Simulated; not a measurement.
# Mn2P2Rb2, r2SCAN +U with spin-orbit coupling: a self-consistent calculation at fixed positions

Program: an electronic-structure code (development build), plane waves with its own PAW datasets. The cell is strained, with displaced atoms. It was generated, and needn't be a real material.

## Input

Lengths are in Å, energies in eV and positions fractional. Keys for the starting density, mixing and convergence are left out.

```yaml
crystal:
  lattice:
    - [4.380286, 0.168619, -0.097075]
    - [0.168619, 4.471898, -0.151709]
    - [-0.18102, -0.282898, 7.952861]
  atoms:
    - { symbol: Mn, position: [0.955027, 0.995498, 0.975742], spin: 4.5, spin_axis: [0.55357, -0.41432, -0.72242] }
    - { symbol: Mn, position: [0.518894, 0.558577, 0.034433], spin: 4.5, spin_axis: [0.55357, -0.41432, -0.72242] }
    - { symbol: P, position: [0.983431, 0.556358, 0.220208] }
    - { symbol: P, position: [0.475842, 0.9936, 0.8301] }
    - { symbol: Rb, position: [0.047808, 0.539874, 0.676738] }
    - { symbol: Rb, position: [0.530007, 0.949147, 0.368649] }
kpoints:
  mp_grid: { grid: [4, 4, 3], shift: [0.0, 0.0, 0.0] }
magnetization:
  noncollinear: true
  spin_orbit: true
scf:
  occupations: { method: fermi_dirac }
hamiltonian:
  pseudopotentials: { kind: paw_fr }
  xc: r2scan
  hubbard:
    projectors: all-electron-ortho-atomic
    sites: [{ species: Mn, l: d, u_eff: 5.99 }]
basis:
  ecutwfc: 500
```

## Result

- Free energy: -15871.3701 eV per cell, -2645.2283 eV per atom (its zero depends on the PAW datasets)
- Energy extrapolated to zero smearing: -15871.3700 eV per cell
- Valence electrons: 58
- k-points at the start of the run: 48
- Spin: spinor wavefunctions
- Total spin moment of the cell: about (0.0, 0.0, 0.0) μB

Electrons near each atom are the smooth valence density's integral over a sphere (radii in Å: Mn 1.40, P 1.39, Rb 1.40). The spheres may overlap, only waves up to 11 Å⁻¹ are summed, and the values aren't ionic charges. The spin moments are the program's own, under a smooth weight round each atom that overlaps its neighbours', so an atom can show some of a neighbour's spin and they needn't add up to the total.

| Atom | Electrons | Spin moment (x, y, z), μB |
|---|---|---|
| Mn 1 | 13.93 | 2.38, -1.78, -3.10 |
| Mn 2 | 13.89 | -2.38, 1.78, 3.11 |
| P 3 | 4.50 | 0.00, 0.00, 0.00 |
| P 4 | 4.65 | 0.01, -0.01, -0.02 |
| Rb 5 | 7.53 | 0.00, 0.00, -0.01 |
| Rb 6 | 7.55 | 0.00, 0.00, 0.00 |

Eigenvalues of the Hubbard occupation matrices (spin and orbital together):

- Mn 1 3d: 0.02 0.04 0.05 0.06 0.07 0.99 0.99 0.99 1.00 1.00
- Mn 2 3d: 0.02 0.04 0.04 0.06 0.06 0.99 0.99 0.99 1.00 1.00

Long-wave Fourier components of the smooth valence density, as the integral over the cell of the density times exp(-iG·r), in electrons:

| h k l | d, Å | Re | Im |
|---|---|---|---|
| 0 0 1 | 7.934 | 21.8 | -0.17 |
| 0 1 0 | 4.454 | 0.94 | 9.50 |
| 1 0 0 | 4.368 | -0.55 | 4.04 |
| 0 1 -1 | 4.000 | -1.20 | 2.07 |
| 0 0 2 | 3.967 | 13.6 | 1.17 |
| 1 0 -1 | 3.894 | -2.46 | -2.89 |
| 0 1 1 | 3.778 | 2.30 | 3.68 |
| 1 0 1 | 3.762 | 2.82 | 11.7 |
| 1 1 0 | 3.241 | 6.87 | 0.17 |
| 1 1 -1 | 3.087 | 25.3 | -1.85 |
| 0 1 -2 | 3.066 | 2.77 | -14.6 |
| 1 -1 0 | 3.010 | 8.57 | 6.31 |
| 1 0 -2 | 2.998 | -0.87 | 6.69 |
| 1 1 1 | 2.920 | 18.4 | -2.72 |

This state isn't known to be the ground state.
